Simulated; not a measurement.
# GaHSnBa, PBE: a self-consistent calculation at fixed positions

Program: an electronic-structure code (development build), plane waves with its own PAW datasets. The cell is a slab in vacuum. It was generated, and needn't be a real material.

## Input

Lengths are in Å, energies in eV and positions fractional. Keys for the starting density, mixing and convergence are left out.

```yaml
crystal:
  lattice:
    - [4.594941, 0.0, 0.0]
    - [0.072429, 5.47032, 0.0]
    - [0.0, 0.0, 15.974243]
  atoms:
    - { symbol: Ga, position: [0.250188, 0.58122, 0.044268] }
    - { symbol: H, position: [0.262926, 0.893339, 0.033359] }
    - { symbol: Sn, position: [0.303662, 0.465181, 0.213027] }
    - { symbol: Ba, position: [0.787604, 0.015578, 0.122591] }
kpoints:
  mp_grid: { grid: [4, 4, 1], shift: [0.0, 0.0, 0.0] }
magnetization:
  spin_polarized: false
scf:
  occupations: { method: fermi_dirac }
  lower_state_search: "off"
hamiltonian:
  pseudopotentials: { kind: paw }
  xc: pbe
basis:
  ecutwfc: 420
```

## Result

- Free energy: -15771.9319 eV per cell, -3942.9830 eV per atom (its zero depends on the PAW datasets)
- Energy extrapolated to zero smearing: -15771.8714 eV per cell
- Valence electrons: 38
- k-points at the start of the run: 10
- Spin: not polarised

Electrons near each atom are the smooth valence density's integral over a sphere (radii in Å: Ga 1.40, H 0.66, Sn 1.40, Ba 1.40). The spheres may overlap, only waves up to 11 Å⁻¹ are summed, and the values aren't ionic charges.

| Atom | Electrons |
|---|---|
| Ga 1 | 11.83 |
| H 2 | 0.65 |
| Sn 3 | 12.10 |
| Ba 4 | 7.32 |

Long-wave Fourier components of the smooth valence density, as the integral over the cell of the density times exp(-iG·r), in electrons:

| h k l | d, Å | Re | Im |
|---|---|---|---|
| 0 0 1 | 15.974 | 23.2 | -23.7 |
| 0 0 2 | 7.987 | 0.01 | -20.8 |
| 0 1 0 | 5.470 | -13.8 | 2.92 |
| 0 0 3 | 5.325 | -3.69 | -5.12 |
| 0 1 1 | 5.175 | -7.94 | 13.6 |
| 0 1 -1 | 5.175 | -5.46 | -4.01 |
| 1 0 0 | 4.595 | -2.27 | -16.3 |
| 0 1 2 | 4.513 | 3.56 | 10.7 |
| 0 1 -2 | 4.513 | 0.63 | 3.39 |
| 1 0 1 | 4.415 | -8.98 | -7.08 |
| 1 0 -1 | 4.415 | 9.14 | -12.1 |
| 0 0 4 | 3.994 | 5.78 | -2.12 |
| 1 0 2 | 3.983 | -2.17 | -0.63 |
| 1 0 -2 | 3.983 | 8.08 | -1.32 |

This state isn't known to be the ground state.
